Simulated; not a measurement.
# V2I2Cl6N2, r2SCAN: a self-consistent calculation at fixed positions

Program: an electronic-structure code (development build), plane waves with its own PAW datasets. The cell is disordered. It was generated, and needn't be a real material.

## Input

Lengths are in Å, energies in eV and positions fractional. Keys for the starting density, mixing and convergence are left out.

```yaml
crystal:
  lattice:
    - [6.061726, -0.719376, 0.808948]
    - [0.862912, 6.888146, -0.434463]
    - [-0.533575, 0.331317, 8.122156]
  atoms:
    - { symbol: V, position: [0.960149, 0.854931, 0.02871] }
    - { symbol: V, position: [0.706496, 0.411794, 0.261946] }
    - { symbol: I, position: [0.562455, 0.176153, 0.887623] }
    - { symbol: I, position: [0.376354, 0.652166, 0.583615] }
    - { symbol: Cl, position: [0.504644, 0.934341, 0.25582] }
    - { symbol: Cl, position: [0.840135, 0.55181, 0.726662] }
    - { symbol: Cl, position: [0.201287, 0.252368, 0.302166] }
    - { symbol: Cl, position: [0.109696, 0.394261, 0.973655] }
    - { symbol: Cl, position: [0.760511, 0.064708, 0.525607] }
    - { symbol: Cl, position: [0.166844, 0.194011, 0.654732] }
    - { symbol: "N", position: [0.952343, 0.726924, 0.444671] }
    - { symbol: "N", position: [0.276102, 0.613281, 0.210838] }
kpoints:
  mp_grid: { grid: [3, 3, 3], shift: [0.5, 0.0, 0.5] }
magnetization:
  spin_polarized: false
scf:
  occupations: { method: fermi_dirac }
  lower_state_search: "off"
hamiltonian:
  pseudopotentials: { kind: paw }
  xc: r2scan
basis:
  ecutwfc: 500
```

## Result

- Free energy: -28141.0160 eV per cell, -2345.0847 eV per atom (its zero depends on the PAW datasets)
- Energy extrapolated to zero smearing: -28140.6731 eV per cell
- Valence electrons: 112
- k-points at the start of the run: 14
- Spin: not polarised

Electrons near each atom are the smooth valence density's integral over a sphere (radii in Å: V 1.40, I 1.40, Cl 1.28, N 1.02). The spheres may overlap, only waves up to 11 Å⁻¹ are summed, and the values aren't ionic charges.

| Atom | Electrons |
|---|---|
| V 1 | 11.19 |
| V 2 | 11.16 |
| I 3 | 14.89 |
| I 4 | 14.81 |
| Cl 5 | 6.01 |
| Cl 6 | 5.99 |
| Cl 7 | 6.02 |
| Cl 8 | 6.01 |
| Cl 9 | 5.97 |
| Cl 10 | 5.99 |
| N 11 | 4.05 |
| N 12 | 4.09 |

Long-wave Fourier components of the smooth valence density, as its integral over the cell times exp(-iG·r), in electrons:

| h k l | d, Å | Re | Im |
|---|---|---|---|
| 0 0 1 | 8.127 | -1.12 | -0.85 |
| 0 1 0 | 6.952 | -6.19 | -4.39 |
| 1 0 0 | 6.146 | -5.77 | 2.15 |
| 0 1 -1 | 5.363 | 5.61 | -13.6 |
| 0 1 1 | 5.206 | 11.6 | -8.14 |
| 1 0 1 | 5.054 | 8.91 | 3.84 |
| 1 0 -1 | 4.763 | 3.76 | 9.76 |
| 1 1 0 | 4.605 | 4.67 | 13.7 |
| 1 -1 0 | 4.604 | -7.23 | -2.35 |
| 1 -1 1 | 4.125 | -5.47 | -19.4 |
| 0 0 2 | 4.064 | 1.38 | -2.41 |
| 1 1 1 | 4.053 | -14.6 | 14.4 |
| 1 1 -1 | 3.962 | -2.63 | 19.0 |
| 1 -1 -1 | 3.897 | 1.32 | -15.5 |

This state isn't known to be the ground state.
